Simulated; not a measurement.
# PbVO3, PBE: a self-consistent calculation at fixed positions

Program: an electronic-structure code (development build), plane waves with its own PAW datasets. The cell matches entry 4004041 of the Crystallography Open Database, at 1.026 times its volume per atom.

## Input

Lengths are in Å, energies in eV and positions fractional. Keys for the starting density, mixing and convergence are left out.

```yaml
crystal:
  lattice:
    - [3.83603, 0.0, 0.0]
    - [0.0, 3.83603, 0.0]
    - [0.0, 0.0, 4.689918]
  atoms:
    - { symbol: Pb, position: [0.0, 0.0, 0.0] }
    - { symbol: V, position: [0.5, 0.5, 0.5677] }
    - { symbol: O, position: [0.5, 0.5, 0.2087] }
    - { symbol: O, position: [0.5, 0.0, 0.6919] }
    - { symbol: O, position: [0.0, 0.5, 0.6919] }
kpoints:
  mp_grid: { grid: [5, 5, 4], shift: [0.5, 0.5, 0.5] }
magnetization:
  spin_polarized: false
scf:
  occupations: { method: fermi_dirac }
  lower_state_search: "off"
hamiltonian:
  pseudopotentials: { kind: paw }
  xc: pbe
basis:
  ecutwfc: 420
```

## Result

- Free energy: -16522.8958 eV per cell, -3304.5792 eV per atom (its zero depends on the PAW datasets)
- Energy extrapolated to zero smearing: -16522.8280 eV per cell
- Valence electrons: 45
- k-points at the start of the run: 12
- Spin: not polarised

Electrons near each atom are the smooth valence density's integral over a sphere (radii in Å: Pb 1.40, V 1.40, O 0.95). The spheres may overlap, only waves up to 11 Å⁻¹ are summed, and the values aren't ionic charges.

| Atom | Electrons |
|---|---|
| Pb 1 | 11.90 |
| V 2 | 13.27 |
| O 3 | 5.67 |
| O 4 | 5.68 |
| O 5 | 5.68 |

Long-wave Fourier components of the smooth valence density, as its integral over the cell times exp(-iG·r), in electrons:

| h k l | d, Å | Re | Im |
|---|---|---|---|
| 0 0 1 | 4.690 | -1.61 | 9.11 |
| 0 1 0 | 3.836 | -5.31 | 0.00 |
| 1 0 0 | 3.836 | -5.31 | 0.00 |
| 0 1 1 | 2.969 | 13.7 | 0.91 |
| 0 1 -1 | 2.969 | 13.7 | -0.91 |
| 1 0 1 | 2.969 | 13.7 | 0.91 |
| 1 0 -1 | 2.969 | 13.7 | -0.91 |
| 1 1 0 | 2.712 | 10.1 | 0.00 |
| 1 -1 0 | 2.712 | 10.1 | 0.00 |
| 1 1 1 | 2.348 | 2.95 | -7.69 |
| 1 1 -1 | 2.348 | 2.95 | 7.69 |
| 1 -1 1 | 2.348 | 2.95 | -7.69 |
| 1 -1 -1 | 2.348 | 2.95 | 7.69 |
| 0 0 2 | 2.345 | 1.36 | -11.9 |

This state isn't known to be the ground state.
